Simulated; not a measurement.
# Sm2Co10, PBE: a self-consistent calculation at fixed positions

Program: an electronic-structure code (development build), plane waves with its own PAW datasets. The cell is strained, with displaced atoms. It was generated, and needn't be a real material.

## Input

Lengths are in Å, energies in eV and positions fractional. Keys for the starting density, mixing and convergence are left out.

```yaml
crystal:
  lattice:
    - [4.896995, 0.010211, -0.040197]
    - [-2.47151, 4.293283, 3.961022]
    - [2.407799, -4.2988, 3.926853]
  atoms:
    - { symbol: Sm, position: [0.002583, 0.004829, 0.005255] }
    - { symbol: Sm, position: [0.99822, 0.500466, 0.496728] }
    - { symbol: Co, position: [0.330739, 0.81847, 0.15129] }
    - { symbol: Co, position: [0.351445, 0.33726, 0.665366] }
    - { symbol: Co, position: [0.675845, 0.666916, 0.328124] }
    - { symbol: Co, position: [0.68687, 0.173804, 0.832177] }
    - { symbol: Co, position: [0.503854, 0.255786, 0.254943] }
    - { symbol: Co, position: [0.494965, 0.753763, 0.744241] }
    - { symbol: Co, position: [0.499656, 0.474687, 0.01145] }
    - { symbol: Co, position: [0.496223, 0.004721, 0.495895] }
    - { symbol: Co, position: [0.98422, 0.487421, 0.019783] }
    - { symbol: Co, position: [0.011913, 0.992823, 0.488155] }
kpoints:
  mp_grid: { grid: [4, 3, 3], shift: [0.5, 0.5, 0.0] }
magnetization:
  spin_polarized: false
scf:
  occupations: { method: fermi_dirac }
  lower_state_search: "off"
hamiltonian:
  pseudopotentials: { kind: paw }
  xc: pbe
basis:
  ecutwfc: 420
```

## Result

- Free energy: -67741.4822 eV per cell, -5645.1235 eV per atom (its zero depends on the PAW datasets)
- Energy extrapolated to zero smearing: -67740.5216 eV per cell
- Valence electrons: 202
- k-points at the start of the run: 18
- Spin: not polarised

Electrons near each atom are the smooth valence density's integral over a sphere (radii in Å: Sm 1.40, Co 1.39). The spheres may overlap, only waves up to 11 Å⁻¹ are summed, and the values aren't ionic charges.

| Atom | Electrons |
|---|---|
| Sm 1 | 13.79 |
| Sm 2 | 13.81 |
| Co 3 | 16.90 |
| Co 4 | 16.90 |
| Co 5 | 16.99 |
| Co 6 | 16.93 |
| Co 7 | 17.04 |
| Co 8 | 16.83 |
| Co 9 | 16.97 |
| Co 10 | 16.92 |
| Co 11 | 17.00 |
| Co 12 | 16.91 |

Long-wave Fourier components of the smooth valence density, as its integral over the cell times exp(-iG·r), in electrons:

| h k l | d, Å | Re | Im |
|---|---|---|---|
| 0 0 1 | 5.817 | 0.33 | -4.77 |
| 0 1 0 | 5.809 | -2.20 | -3.28 |
| 0 1 -1 | 4.301 | -35.1 | -5.33 |
| 1 0 0 | 4.263 | -34.1 | 1.82 |
| 1 -1 1 | 4.248 | -35.8 | 0.31 |
| 1 -1 0 | 4.191 | -0.87 | -4.87 |
| 1 0 1 | 4.130 | 1.89 | -1.33 |
| 0 1 1 | 3.943 | -6.59 | 0.41 |
| 1 0 -1 | 3.008 | 0.93 | 3.86 |
| 1 -2 1 | 2.995 | -0.42 | 4.53 |
| 1 1 0 | 2.983 | 4.75 | -0.35 |
| 1 -1 2 | 2.975 | -0.88 | -2.01 |
| 1 -1 -1 | 2.917 | 16.2 | 3.93 |
| 1 -2 0 | 2.910 | 18.8 | 4.04 |

This state isn't known to be the ground state.
